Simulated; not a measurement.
# F11NaZr2AgHf, LDA: a self-consistent calculation at fixed positions

Program: an electronic-structure code (development build), plane waves with its own PAW datasets. The cell is a crystal's, with a point defect. It was generated, and needn't be a real material.

## Input

Lengths are in Å, energies in eV and positions fractional. Keys for the starting density, mixing and convergence are left out.

```yaml
crystal:
  lattice:
    - [7.852511, -0.071839, -0.089443]
    - [-0.712869, 5.909732, 0.029267]
    - [-2.197878, -1.92515, 5.279176]
  atoms:
    - { symbol: F, position: [0.3438, 0.732463, 0.596404] }
    - { symbol: F, position: [0.645552, 0.270736, 0.408071] }
    - { symbol: F, position: [0.022404, 0.323144, 0.34798] }
    - { symbol: F, position: [0.97623, 0.66354, 0.647137] }
    - { symbol: Na, position: [0.997653, 0.003156, 0.998109] }
    - { symbol: F, position: [0.502968, 0.509052, 0.017998] }
    - { symbol: F, position: [0.322764, 0.231496, 0.525833] }
    - { symbol: F, position: [0.68874, 0.767105, 0.478779] }
    - { symbol: Zr, position: [0.227657, 0.496948, 0.738978] }
    - { symbol: Zr, position: [0.775339, 0.4928, 0.270653] }
    - { symbol: F, position: [0.12285, 0.267455, 0.840399] }
    - { symbol: F, position: [0.886336, 0.724782, 0.151895] }
    - { symbol: F, position: [0.707379, 0.199688, 0.936041] }
    - { symbol: F, position: [0.280573, 0.793056, 0.063374] }
    - { symbol: Ag, position: [0.501975, 0.006983, 0.501832] }
    - { symbol: Hf, position: [0.776573, 0.406328, 0.763251] }
kpoints:
  mp_grid: { grid: [3, 3, 4], shift: [0.0, 0.5, 0.0] }
magnetization:
  spin_polarized: false
scf:
  occupations: { method: fermi_dirac }
  lower_state_search: "off"
hamiltonian:
  pseudopotentials: { kind: paw }
  xc: lda
basis:
  ecutwfc: 420
```

## Result

- Free energy: -41299.3777 eV per cell, -2581.2111 eV per atom (its zero depends on the PAW datasets)
- Energy extrapolated to zero smearing: -41299.2731 eV per cell
- Valence electrons: 155
- k-points at the start of the run: 19
- Spin: not polarised

Electrons near each atom are the smooth valence density's integral over a sphere (radii in Å: F 0.96, Na 1.40, Zr 1.40, Ag 1.40, Hf 1.40). The spheres may overlap, only waves up to 11 Å⁻¹ are summed, and the values aren't ionic charges.

| Atom | Electrons |
|---|---|
| F 1 | 6.67 |
| F 2 | 6.85 |
| F 3 | 6.70 |
| F 4 | 6.73 |
| Na 5 | 8.27 |
| F 6 | 6.71 |
| F 7 | 6.70 |
| F 8 | 6.68 |
| Zr 9 | 10.34 |
| Zr 10 | 10.51 |
| F 11 | 6.76 |
| F 12 | 6.73 |
| F 13 | 6.78 |
| F 14 | 6.67 |
| Ag 15 | 18.21 |
| Hf 16 | 24.47 |

Long-wave Fourier components of the smooth valence density, as its integral over the cell times exp(-iG·r), in electrons:

| h k l | d, Å | Re | Im |
|---|---|---|---|
| 1 0 0 | 7.050 | -2.29 | 23.2 |
| 0 1 0 | 5.543 | -23.4 | -13.7 |
| 1 0 -1 | 5.477 | 20.2 | -2.61 |
| 0 0 1 | 5.261 | -14.2 | 22.1 |
| 1 -1 0 | 5.026 | -28.0 | -17.0 |
| 0 1 -1 | 4.709 | -21.2 | 17.0 |
| 1 1 -1 | 4.249 | 39.2 | -9.11 |
| 1 1 0 | 3.900 | -2.16 | -17.2 |
| 2 0 -1 | 3.759 | -5.82 | 19.7 |
| 1 -1 1 | 3.650 | 16.1 | -13.1 |
| 1 -1 -1 | 3.618 | 21.2 | 13.7 |
| 1 0 1 | 3.554 | 23.5 | 4.08 |
| 2 0 0 | 3.525 | -14.1 | 5.76 |
| 2 -1 0 | 3.393 | 51.2 | -14.1 |

This state isn't known to be the ground state.
